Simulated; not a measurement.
# Pr3GeP8, a composed functional: a self-consistent calculation at fixed positions

Program: an electronic-structure code (development build), plane waves with its own PAW datasets. The cell is a known structure type with other elements put in, at an estimated volume. It was generated, and needn't be a real material.

## Input

Lengths are in Å, energies in eV and positions fractional. Keys for the starting density, mixing and convergence are left out.

```yaml
crystal:
  lattice:
    - [0.0, 6.12677118, 0.0]
    - [6.12677118, 0.0, 0.0]
    - [3.06338559, 3.06338559, -6.39730458]
  atoms:
    - { symbol: Pr, position: [0.5, 0.5, 0.0] }
    - { symbol: Pr, position: [0.75, 0.25, 0.5] }
    - { symbol: Pr, position: [0.25, 0.75, 0.5] }
    - { symbol: Ge, position: [0.0, 0.0, 0.0] }
    - { symbol: P, position: [0.5414, 0.5414, 0.318] }
    - { symbol: P, position: [0.4586, 0.8594, 0.682] }
    - { symbol: P, position: [0.1406, 0.1406, 0.318] }
    - { symbol: P, position: [0.8594, 0.4586, 0.682] }
    - { symbol: P, position: [0.3074, 0.3074, 0.8192] }
    - { symbol: P, position: [0.6926, 0.1266, 0.1808] }
    - { symbol: P, position: [0.8734, 0.8734, 0.8192] }
    - { symbol: P, position: [0.1266, 0.6926, 0.1808] }
kpoints:
  mp_grid: { grid: [3, 3, 3], shift: [0.0, 0.0, 0.0] }
magnetization:
  spin_polarized: false
scf:
  occupations: { method: gaussian, width: 0.0114 }
  lower_state_search: "off"
hamiltonian:
  pseudopotentials: { kind: paw }
  xc: { exchange: { rpw86: 0.44, b88: 0.56 }, correlation: pbe }
basis:
  ecutwfc: 420
```

## Result

- Free energy: -31343.3840 eV per cell, -2611.9487 eV per atom (its zero depends on the PAW datasets)
- Energy extrapolated to zero smearing: -31343.3829 eV per cell
- Valence electrons: 93
- k-points at the start of the run: 6
- Spin: not polarised

Electrons near each atom are the smooth valence density's integral over a sphere (radii in Å: Pr 1.40, Ge 1.40, P 1.39). The spheres may overlap, only waves up to 11 Å⁻¹ are summed, and the values aren't ionic charges.

| Atom | Electrons |
|---|---|
| Pr 1 | 10.81 |
| Pr 2 | 10.89 |
| Pr 3 | 10.89 |
| Ge 4 | 13.66 |
| P 5 | 4.63 |
| P 6 | 4.63 |
| P 7 | 4.63 |
| P 8 | 4.63 |
| P 9 | 4.52 |
| P 10 | 4.52 |
| P 11 | 4.52 |
| P 12 | 4.52 |

Long-wave Fourier components of the smooth valence density, as its integral over the cell times exp(-iG·r), in electrons:

| h k l | d, Å | Re | Im |
|---|---|---|---|
| 0 0 1 | 6.397 | 2.19 | 0.00 |
| 0 1 0 | 5.526 | 2.52 | 0.00 |
| 0 1 1 | 5.526 | 2.52 | 0.00 |
| 1 0 0 | 5.526 | 2.52 | 0.00 |
| 1 0 1 | 5.526 | 2.52 | 0.00 |
| 1 1 1 | 4.332 | 4.65 | 0.00 |
| 1 -1 0 | 4.332 | 4.65 | 0.00 |
| 1 1 0 | 3.587 | 31.4 | 0.40 |
| 1 1 2 | 3.587 | 31.4 | -0.40 |
| 1 -1 1 | 3.587 | 31.4 | 0.40 |
| 1 -1 -1 | 3.587 | 31.4 | -0.40 |
| 0 1 2 | 3.500 | 6.20 | 0.00 |
| 0 1 -1 | 3.500 | 6.20 | 0.00 |
| 1 0 2 | 3.500 | 6.20 | 0.00 |

This state isn't known to be the ground state.
